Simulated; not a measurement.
# Ge, r2SCAN: a self-consistent calculation at fixed positions

Program: an electronic-structure code (development build), plane waves with its own PAW datasets. The system is an isolated atom, molecule or cluster in a periodic box.

## Input

Lengths are in Å, energies in eV and positions fractional. Keys for the starting density, mixing and convergence are left out.

```yaml
crystal:
  lattice:
    - [9.270264, 0.0, 0.0]
    - [0.0, 10.971827, 0.0]
    - [0.0, 0.0, 9.744312]
  atoms:
    - { symbol: Ge, position: [0.678974, 0.180634, 0.231299] }
kpoints:
  mp_grid: { grid: [1, 1, 1], shift: [0.0, 0.0, 0.0] }
magnetization:
  spin_polarized: false
scf:
  occupations: { method: gaussian, width: 0.2155 }
  lower_state_search: "off"
hamiltonian:
  pseudopotentials: { kind: paw }
  xc: r2scan
basis:
  ecutwfc: 500
```

## Result

- Free energy: -4298.1304 eV per cell, -4298.1304 eV per atom (its zero depends on the PAW datasets)
- Energy extrapolated to zero smearing: -4297.9641 eV per cell
- Valence electrons: 14
- k-points at the start of the run: 1
- Spin: not polarised

Electrons near each atom are the smooth valence density's integral over a sphere (radii in Å: Ge 1.40). The spheres may overlap, only waves up to 11 Å⁻¹ are summed, and the values aren't ionic charges.

| Atom | Electrons |
|---|---|
| Ge 1 | 12.31 |

Long-wave Fourier components of the smooth valence density, as its integral over the cell times exp(-iG·r), in electrons:

| h k l | d, Å | Re | Im |
|---|---|---|---|
| 0 1 0 | 10.972 | 5.68 | -12.2 |
| 0 0 1 | 9.744 | 1.56 | -13.2 |
| 1 0 0 | 9.270 | -5.73 | 12.0 |
| 0 1 1 | 7.286 | -10.9 | -6.75 |
| 0 1 -1 | 7.286 | 12.2 | 4.02 |
| 1 1 0 | 7.081 | 8.13 | 9.88 |
| 1 -1 0 | 7.081 | -12.8 | -0.13 |
| 1 0 1 | 6.716 | 10.7 | 6.78 |
| 1 0 -1 | 6.716 | -12.0 | -4.09 |
| 1 1 1 | 5.728 | 10.3 | -6.63 |
| 1 1 -1 | 5.728 | -8.49 | 8.85 |
| 1 -1 1 | 5.728 | -1.56 | 12.2 |
| 1 -1 -1 | 5.728 | -1.31 | -12.2 |
| 0 2 0 | 5.486 | -7.81 | -9.28 |

This state isn't known to be the ground state.
